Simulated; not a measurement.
# CaWO3, r2SCAN: a self-consistent calculation at fixed positions

Program: an electronic-structure code (development build), plane waves with its own PAW datasets. The cell is a known structure type with other elements put in, then strained and with its atoms displaced. It was generated, and needn't be a real material.

## Input

Lengths are in Å, energies in eV and positions fractional. Keys for the starting density, mixing and convergence are left out.

```yaml
crystal:
  lattice:
    - [3.950877, 0.048059, 0.029352]
    - [0.048059, 3.86612, -0.006694]
    - [0.029352, -0.006694, 3.93261]
  atoms:
    - { symbol: Ca, position: [0.996961, 0.000195, 0.006588] }
    - { symbol: W, position: [0.49419, 0.519835, 0.488998] }
    - { symbol: O, position: [0.485164, 0.501787, 0.979236] }
    - { symbol: O, position: [0.979118, 0.5078, 0.513248] }
    - { symbol: O, position: [0.508701, 0.0041, 0.506796] }
kpoints:
  mp_grid: { grid: [5, 5, 5], shift: [0.5, 0.0, 0.0] }
magnetization:
  spin_polarized: false
scf:
  occupations: { method: fermi_dirac }
  lower_state_search: "off"
hamiltonian:
  pseudopotentials: { kind: paw }
  xc: r2scan
basis:
  ecutwfc: 500
```

## Result

- Free energy: -13929.0170 eV per cell, -2785.8034 eV per atom (its zero depends on the PAW datasets)
- Energy extrapolated to zero smearing: -13928.9932 eV per cell
- Valence electrons: 42
- k-points at the start of the run: 63
- Spin: not polarised

Electrons near each atom are the smooth valence density's integral over a sphere (radii in Å: Ca 1.40, W 1.40, O 0.95). The spheres may overlap, only waves up to 11 Å⁻¹ are summed, and the values aren't ionic charges.

| Atom | Electrons |
|---|---|
| Ca 1 | 8.33 |
| W 2 | 13.49 |
| O 3 | 5.84 |
| O 4 | 5.83 |
| O 5 | 5.87 |

Long-wave Fourier components of the smooth valence density, as its integral over the cell times exp(-iG·r), in electrons:

| h k l | d, Å | Re | Im |
|---|---|---|---|
| 1 0 0 | 3.950 | -7.70 | 0.26 |
| 0 0 1 | 3.932 | -7.67 | 0.39 |
| 0 1 0 | 3.865 | -7.53 | 1.31 |
| 1 0 1 | 2.808 | 7.75 | -0.99 |
| 1 1 0 | 2.797 | 7.65 | -0.15 |
| 1 0 -1 | 2.766 | 7.61 | -0.72 |
| 0 1 -1 | 2.762 | 7.43 | -0.39 |
| 0 1 1 | 2.751 | 7.47 | -1.37 |
| 1 -1 0 | 2.729 | 7.35 | 0.95 |
| 1 1 1 | 2.288 | 9.90 | 0.32 |
| 1 1 -1 | 2.271 | 9.95 | 1.33 |
| 1 -1 1 | 2.256 | 9.89 | -0.30 |
| 1 -1 -1 | 2.229 | 9.67 | 0.67 |
| 2 0 0 | 1.975 | 16.1 | 1.43 |

This state isn't known to be the ground state.
